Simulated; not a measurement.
# Au12Ta2, PBE: a self-consistent calculation at fixed positions

Program: an electronic-structure code (development build), plane waves with its own PAW datasets. The cell is a slab in vacuum. It was generated, and needn't be a real material.

## Input

Lengths are in Å, energies in eV and positions fractional. Keys for the starting density, mixing and convergence are left out.

```yaml
crystal:
  lattice:
    - [9.703306, 0.0, 0.0]
    - [0.628131, 5.269425, 0.0]
    - [0.0, 0.0, 15.533731]
  atoms:
    - { symbol: Au, position: [0.417388, 0.875618, 0.266264] }
    - { symbol: Au, position: [0.781939, 0.030184, 0.09776] }
    - { symbol: Au, position: [0.206395, 0.183416, 0.211504] }
    - { symbol: Au, position: [0.05684, 0.967552, 0.094516] }
    - { symbol: Au, position: [0.794508, 0.55147, 0.104779] }
    - { symbol: Au, position: [0.531903, 0.841956, 0.120473] }
    - { symbol: Au, position: [0.071207, 0.459447, 0.082373] }
    - { symbol: Au, position: [0.325119, 0.147752, 0.063038] }
    - { symbol: Ta, position: [0.591446, 0.355667, 0.228789] }
    - { symbol: Ta, position: [0.0286, 0.737822, 0.268969] }
    - { symbol: Au, position: [0.549564, 0.373976, 0.026963] }
    - { symbol: Au, position: [0.724323, 0.815461, 0.272403] }
    - { symbol: Au, position: [0.294758, 0.653448, 0.154425] }
    - { symbol: Au, position: [0.88508, 0.266869, 0.231204] }
kpoints:
  mp_grid: { grid: [2, 4, 1], shift: [0.5, 0.5, 0.0] }
magnetization:
  spin_polarized: false
scf:
  occupations: { method: fermi_dirac }
  lower_state_search: "off"
hamiltonian:
  pseudopotentials: { kind: paw }
  xc: pbe
basis:
  ecutwfc: 420
```

## Result

- Free energy: -177644.4566 eV per cell, -12688.8898 eV per atom (its zero depends on the PAW datasets)
- Energy extrapolated to zero smearing: -177644.2523 eV per cell
- Valence electrons: 254
- k-points at the start of the run: 4
- Spin: not polarised

Electrons near each atom are the smooth valence density's integral over a sphere (radii in Å: Au 1.40, Ta 1.40). The spheres may overlap, only waves up to 11 Å⁻¹ are summed, and the values aren't ionic charges.

| Atom | Electrons |
|---|---|
| Au 1 | 17.97 |
| Au 2 | 17.96 |
| Au 3 | 17.94 |
| Au 4 | 17.95 |
| Au 5 | 17.99 |
| Au 6 | 18.01 |
| Au 7 | 17.92 |
| Au 8 | 17.91 |
| Ta 9 | 10.67 |
| Ta 10 | 10.63 |
| Au 11 | 17.71 |
| Au 12 | 17.74 |
| Au 13 | 17.95 |
| Au 14 | 17.88 |

Long-wave Fourier components of the smooth valence density, as its integral over the cell times exp(-iG·r), in electrons:

| h k l | d, Å | Re | Im |
|---|---|---|---|
| 0 0 1 | 15.534 | 123 | -179 |
| 1 0 0 | 9.635 | -4.75 | 4.44 |
| 1 0 1 | 8.188 | 1.28 | -5.26 |
| 1 0 -1 | 8.188 | -7.19 | -1.93 |
| 0 0 2 | 7.767 | -39.4 | -121 |
| 1 0 2 | 6.047 | -11.8 | -11.5 |
| 1 0 -2 | 6.047 | 2.26 | 3.73 |
| 0 1 0 | 5.269 | 14.5 | 1.08 |
| 0 0 3 | 5.178 | -24.8 | -24.9 |
| 0 1 1 | 4.990 | 9.83 | -32.0 |
| 0 1 -1 | 4.990 | -14.0 | 0.86 |
| 1 1 0 | 4.872 | -12.9 | -20.8 |
| 2 0 0 | 4.817 | -6.91 | 1.67 |
| 1 1 1 | 4.649 | -24.4 | 9.90 |

This state isn't known to be the ground state.
